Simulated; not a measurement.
# NaRhRb2F6, r2SCAN: a self-consistent calculation at fixed positions

Program: an electronic-structure code (development build), plane waves with its own PAW datasets. The cell is strained, with displaced atoms. It was generated, and needn't be a real material.

## Input

Lengths are in Å, energies in eV and positions fractional. Keys for the starting density, mixing and convergence are left out.

```yaml
crystal:
  lattice:
    - [-0.004397, 4.211715, 4.241967]
    - [4.222163, 0.034, 4.20357]
    - [4.309607, 4.260762, -0.053444]
  atoms:
    - { symbol: Na, position: [0.49158, 0.485222, 0.503049] }
    - { symbol: Rh, position: [0.003699, 0.988714, 0.989774] }
    - { symbol: Rb, position: [0.246459, 0.246933, 0.24124] }
    - { symbol: Rb, position: [0.733846, 0.751142, 0.752797] }
    - { symbol: F, position: [0.760155, 0.235386, 0.229125] }
    - { symbol: F, position: [0.223977, 0.77464, 0.218411] }
    - { symbol: F, position: [0.219509, 0.779273, 0.76846] }
    - { symbol: F, position: [0.779997, 0.239785, 0.763816] }
    - { symbol: F, position: [0.237421, 0.229291, 0.759121] }
    - { symbol: F, position: [0.765769, 0.773559, 0.244951] }
kpoints:
  mp_grid: { grid: [4, 4, 4], shift: [0.0, 0.5, 0.0] }
magnetization:
  spin_polarized: false
scf:
  occupations: { method: gaussian, width: 0.0189 }
  lower_state_search: "off"
hamiltonian:
  pseudopotentials: { kind: paw }
  xc: r2scan
basis:
  ecutwfc: 500
```

## Result

- Free energy: -19327.0146 eV per cell, -1932.7015 eV per atom (its zero depends on the PAW datasets)
- Energy extrapolated to zero smearing: -19327.0146 eV per cell
- Valence electrons: 86
- k-points at the start of the run: 32
- Spin: not polarised

Electrons near each atom are the smooth valence density's integral over a sphere (radii in Å: Na 1.40, Rh 1.40, Rb 1.40, F 0.96). The spheres may overlap, only waves up to 11 Å⁻¹ are summed, and the values aren't ionic charges.

| Atom | Electrons |
|---|---|
| Na 1 | 8.38 |
| Rh 2 | 17.05 |
| Rb 3 | 7.46 |
| Rb 4 | 7.47 |
| F 5 | 6.73 |
| F 6 | 6.78 |
| F 7 | 6.80 |
| F 8 | 6.78 |
| F 9 | 6.74 |
| F 10 | 6.75 |

Long-wave Fourier components of the smooth valence density, as its integral over the cell times exp(-iG·r), in electrons:

| h k l | d, Å | Re | Im |
|---|---|---|---|
| 0 0 1 | 4.975 | 10.6 | 1.12 |
| 1 0 0 | 4.899 | 10.6 | -0.65 |
| 1 1 1 | 4.893 | 12.7 | 0.45 |
| 0 1 0 | 4.841 | 11.2 | 0.03 |
| 0 1 1 | 4.267 | 21.6 | 2.35 |
| 1 1 0 | 4.249 | 21.5 | 0.65 |
| 1 0 1 | 4.219 | 21.9 | -0.06 |
| 1 0 -1 | 3.044 | 15.0 | -1.48 |
| 1 1 2 | 3.030 | 15.3 | 2.07 |
| 0 1 -1 | 2.998 | 15.0 | 1.17 |
| 2 1 1 | 2.989 | 15.3 | 4.93 |
| 1 2 1 | 2.979 | 14.9 | 4.26 |
| 1 -1 0 | 2.971 | 15.1 | -2.32 |
| 0 1 2 | 2.599 | -0.26 | 1.74 |

This state isn't known to be the ground state.
